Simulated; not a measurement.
# O6Ba2B2Na, r2SCAN: a self-consistent calculation at fixed positions

Program: an electronic-structure code (development build), plane waves with its own PAW datasets. The cell is a known structure type with other elements put in, at an estimated volume. It was generated, and needn't be a real material.

## Input

Lengths are in Å, energies in eV and positions fractional. Keys for the starting density, mixing and convergence are left out.

```yaml
crystal:
  lattice:
    - [0.0, 5.36487, 0.0]
    - [4.758458, -2.682435, 0.0]
    - [-1.543556, 2.682435, -5.710189]
  atoms:
    - { symbol: O, position: [0.278, 0.378, 0.822] }
    - { symbol: O, position: [0.722, 0.622, 0.178] }
    - { symbol: Ba, position: [0.21117, 0.73919, 0.31685] }
    - { symbol: Ba, position: [0.78883, 0.26081, 0.68315] }
    - { symbol: O, position: [0.297, 0.7617, 0.7257] }
    - { symbol: O, position: [0.261, 0.2383, 0.2743] }
    - { symbol: O, position: [0.703, 0.2383, 0.2743] }
    - { symbol: O, position: [0.739, 0.7617, 0.7257] }
    - { symbol: B, position: [0.437, 0.626, 0.752] }
    - { symbol: B, position: [0.563, 0.374, 0.248] }
    - { symbol: Na, position: [0.0, 0.0, 0.0] }
kpoints:
  mp_grid: { grid: [4, 4, 3], shift: [0.0, 0.0, 0.0] }
magnetization:
  spin_polarized: false
scf:
  occupations: { method: fermi_dirac }
  lower_state_search: "off"
hamiltonian:
  pseudopotentials: { kind: paw }
  xc: r2scan
basis:
  ecutwfc: 500
```

## Result

- Free energy: -17155.5838 eV per cell, -1559.5985 eV per atom (its zero depends on the PAW datasets)
- Energy extrapolated to zero smearing: -17155.4856 eV per cell
- Valence electrons: 71
- k-points at the start of the run: 26
- Spin: not polarised

Electrons near each atom are the smooth valence density's integral over a sphere (radii in Å: O 0.95, Ba 1.40, B 1.15, Na 1.40). The spheres may overlap, only waves up to 11 Å⁻¹ are summed, and the values aren't ionic charges.

| Atom | Electrons |
|---|---|
| O 1 | 5.86 |
| O 2 | 5.86 |
| Ba 3 | 7.38 |
| Ba 4 | 7.38 |
| O 5 | 5.85 |
| O 6 | 5.85 |
| O 7 | 5.85 |
| O 8 | 5.85 |
| B 9 | 5.51 |
| B 10 | 5.51 |
| Na 11 | 8.59 |

Long-wave Fourier components of the smooth valence density, as its integral over the cell times exp(-iG·r), in electrons:

| h k l | d, Å | Re | Im |
|---|---|---|---|
| 0 0 1 | 5.710 | 3.87 | 0.00 |
| 0 1 0 | 4.594 | -2.06 | 0.00 |
| 1 0 0 | 4.505 | 1.31 | 0.00 |
| 1 -1 1 | 4.505 | 1.31 | 0.00 |
| 0 1 -1 | 4.146 | 11.1 | 0.00 |
| 1 0 1 | 4.109 | 6.91 | 0.00 |
| 1 -1 0 | 4.109 | 6.91 | 0.00 |
| 0 1 1 | 3.195 | -3.75 | 0.00 |
| 1 0 -1 | 3.152 | 3.64 | 0.00 |
| 1 -1 2 | 3.152 | 3.64 | 0.00 |
| 0 0 2 | 2.855 | -22.1 | 0.00 |
| 0 1 -2 | 2.771 | 5.28 | 0.00 |
| 1 0 2 | 2.768 | 22.4 | 0.00 |
| 1 -1 -1 | 2.768 | 22.4 | 0.00 |

This state isn't known to be the ground state.
